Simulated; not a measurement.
# AuTb2F4Al6, r2SCAN: a self-consistent calculation at fixed positions

Program: an electronic-structure code (development build), plane waves with its own PAW datasets. The cell is a known structure type with other elements put in, at an estimated volume. It was generated, and needn't be a real material.

## Input

Lengths are in Å, energies in eV and positions fractional. Keys for the starting density, mixing and convergence are left out.

```yaml
crystal:
  lattice:
    - [2.037481, 3.529021, 0.0]
    - [-2.037481, 3.529021, 0.0]
    - [0.0, -2.352681, 16.380889]
  atoms:
    - { symbol: Au, position: [0.0, 0.0, 0.0] }
    - { symbol: Tb, position: [0.43416, 0.43426, 0.30258] }
    - { symbol: Tb, position: [0.56584, 0.56574, 0.69742] }
    - { symbol: F, position: [0.13521, 0.13521, 0.40563] }
    - { symbol: F, position: [0.86479, 0.86479, 0.59437] }
    - { symbol: Al, position: [0.68281, 0.68271, 0.04833] }
    - { symbol: Al, position: [0.31719, 0.31729, 0.95167] }
    - { symbol: Al, position: [0.81467, 0.81457, 0.44391] }
    - { symbol: Al, position: [0.18533, 0.18543, 0.55609] }
    - { symbol: F, position: [0.73393, 0.73383, 0.20169] }
    - { symbol: F, position: [0.26607, 0.26617, 0.79831] }
    - { symbol: Al, position: [0.05152, 0.05152, 0.15456] }
    - { symbol: Al, position: [0.94848, 0.94848, 0.84544] }
kpoints:
  mp_grid: { grid: [5, 5, 2], shift: [0.0, 0.0, 0.5] }
magnetization:
  spin_polarized: false
scf:
  occupations: { method: fermi_dirac, width: 0.0421 }
  lower_state_search: standard
hamiltonian:
  pseudopotentials: { kind: paw }
  xc: r2scan
total_charge: -1
basis:
  ecutwfc: 500
```

## Result

- Free energy: -39537.6625 eV per cell, -3041.3587 eV per atom (its zero depends on the PAW datasets)
- Energy extrapolated to zero smearing: -39537.5997 eV per cell
- Valence electrons: 104
- k-points at the start of the run: 25
- Spin: not polarised

Electrons near each atom are the smooth valence density's integral over a sphere (radii in Å: Au 1.40, Tb 1.40, F 0.96, Al 1.40). The spheres may overlap, only waves up to 11 Å⁻¹ are summed, and the values aren't ionic charges.

| Atom | Electrons |
|---|---|
| Au 1 | 18.53 |
| Tb 2 | 16.74 |
| Tb 3 | 16.74 |
| F 4 | 6.71 |
| F 5 | 6.71 |
| Al 6 | 2.41 |
| Al 7 | 2.41 |
| Al 8 | 1.84 |
| Al 9 | 1.84 |
| F 10 | 6.69 |
| F 11 | 6.69 |
| Al 12 | 2.00 |
| Al 13 | 2.00 |

Long-wave Fourier components of the smooth valence density, as its integral over the cell times exp(-iG·r), in electrons:

| h k l | d, Å | Re | Im |
|---|---|---|---|
| 0 0 1 | 16.381 | 2.55 | 0.00 |
| 0 0 2 | 8.190 | -10.0 | 0.00 |
| 0 0 3 | 5.460 | 32.1 | 0.00 |
| 0 0 4 | 4.095 | 16.6 | 0.00 |
| 1 0 0 | 3.520 | -2.19 | 0.00 |
| 1 1 -1 | 3.520 | -2.23 | 0.00 |
| 0 1 0 | 3.520 | -2.21 | 0.00 |
| 1 0 -1 | 3.493 | 16.8 | 0.00 |
| 1 1 0 | 3.493 | 16.8 | 0.00 |
| 0 1 -1 | 3.493 | 16.8 | 0.00 |
| 1 0 1 | 3.392 | 10.5 | 0.00 |
| 1 1 -2 | 3.392 | 10.5 | 0.00 |
| 0 1 1 | 3.392 | 10.5 | 0.00 |
| 1 0 -2 | 3.321 | 13.9 | 0.00 |

This state isn't known to be the ground state.
